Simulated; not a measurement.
# Au2F11CaO, a composed functional: a self-consistent calculation at fixed positions

Program: an electronic-structure code (development build), plane waves with its own PAW datasets. The cell is a crystal's, with a point defect. It was generated, and needn't be a real material.

## Input

Lengths are in Å, energies in eV and positions fractional. Keys for the starting density, mixing and convergence are left out.

```yaml
crystal:
  lattice:
    - [4.823314, -0.130705, -0.095772]
    - [-0.130705, 4.893963, 0.000843]
    - [-0.160821, 0.001416, 8.065066]
  atoms:
    - { symbol: Au, position: [0.997689, 0.499494, 0.283431] }
    - { symbol: Au, position: [0.497443, 0.002692, 0.722762] }
    - { symbol: F, position: [0.263103, 0.765019, 0.276399] }
    - { symbol: F, position: [0.757154, 0.741733, 0.719029] }
    - { symbol: F, position: [0.74289, 0.242545, 0.278037] }
    - { symbol: F, position: [0.238351, 0.258925, 0.726283] }
    - { symbol: F, position: [0.99628, 0.501807, 0.056404] }
    - { symbol: F, position: [0.500349, 0.999884, 0.943643] }
    - { symbol: F, position: [0.997729, 0.50089, 0.504893] }
    - { symbol: F, position: [0.499363, 0.997969, 0.5016] }
    - { symbol: Ca, position: [0.99442, 0.995313, 0.002696] }
    - { symbol: F, position: [0.26086, 0.240245, 0.281994] }
    - { symbol: O, position: [0.23568, 0.732032, 0.718155] }
    - { symbol: F, position: [0.739544, 0.759498, 0.279914] }
    - { symbol: F, position: [0.758146, 0.266852, 0.727471] }
kpoints:
  mp_grid: { grid: [4, 4, 3], shift: [0.5, 0.5, 0.0] }
magnetization:
  spin_polarized: false
scf:
  occupations: { method: fermi_dirac }
  lower_state_search: "off"
hamiltonian:
  pseudopotentials: { kind: paw }
  xc:
    exchange: { pbe: { weight: 1.0, kappa: 1.165, mu: 0.2508 } }
    correlation: lyp
basis:
  ecutwfc: 420
```

## Result

- Free energy: -37722.3181 eV per cell, -2514.8212 eV per atom (its zero depends on the PAW datasets)
- Energy extrapolated to zero smearing: -37722.2248 eV per cell
- Valence electrons: 131
- k-points at the start of the run: 24
- Spin: not polarised

Electrons near each atom are the smooth valence density's integral over a sphere (radii in Å: Au 1.40, F 0.96, Ca 1.40, O 0.95). The spheres may overlap, only waves up to 11 Å⁻¹ are summed, and the values aren't ionic charges.

| Atom | Electrons |
|---|---|
| Au 1 | 20.23 |
| Au 2 | 20.27 |
| F 3 | 6.83 |
| F 4 | 6.74 |
| F 5 | 6.91 |
| F 6 | 6.76 |
| F 7 | 6.81 |
| F 8 | 6.87 |
| F 9 | 6.76 |
| F 10 | 6.78 |
| Ca 11 | 8.24 |
| F 12 | 6.75 |
| O 13 | 5.60 |
| F 14 | 6.76 |
| F 15 | 6.86 |

Long-wave Fourier components of the smooth valence density, as its integral over the cell times exp(-iG·r), in electrons:

| h k l | d, Å | Re | Im |
|---|---|---|---|
| 0 0 1 | 8.060 | -8.17 | -0.69 |
| 0 1 0 | 4.889 | 7.07 | -0.88 |
| 1 0 0 | 4.815 | 7.23 | 1.49 |
| 1 0 -1 | 4.208 | 6.95 | 29.1 |
| 0 1 -1 | 4.182 | 6.05 | -28.3 |
| 0 1 1 | 4.178 | 8.70 | 28.1 |
| 1 0 1 | 4.063 | 5.70 | -28.2 |
| 0 0 2 | 4.030 | -42.3 | 1.24 |
| 1 -1 0 | 3.527 | -41.7 | -0.88 |
| 1 1 0 | 3.342 | -42.5 | -0.60 |
| 1 -1 -1 | 3.265 | 10.5 | -0.58 |
| 1 -1 1 | 3.198 | 10.6 | 0.69 |
| 1 0 -2 | 3.153 | 5.89 | -0.77 |
| 1 1 -1 | 3.119 | 11.8 | 2.04 |

This state isn't known to be the ground state.
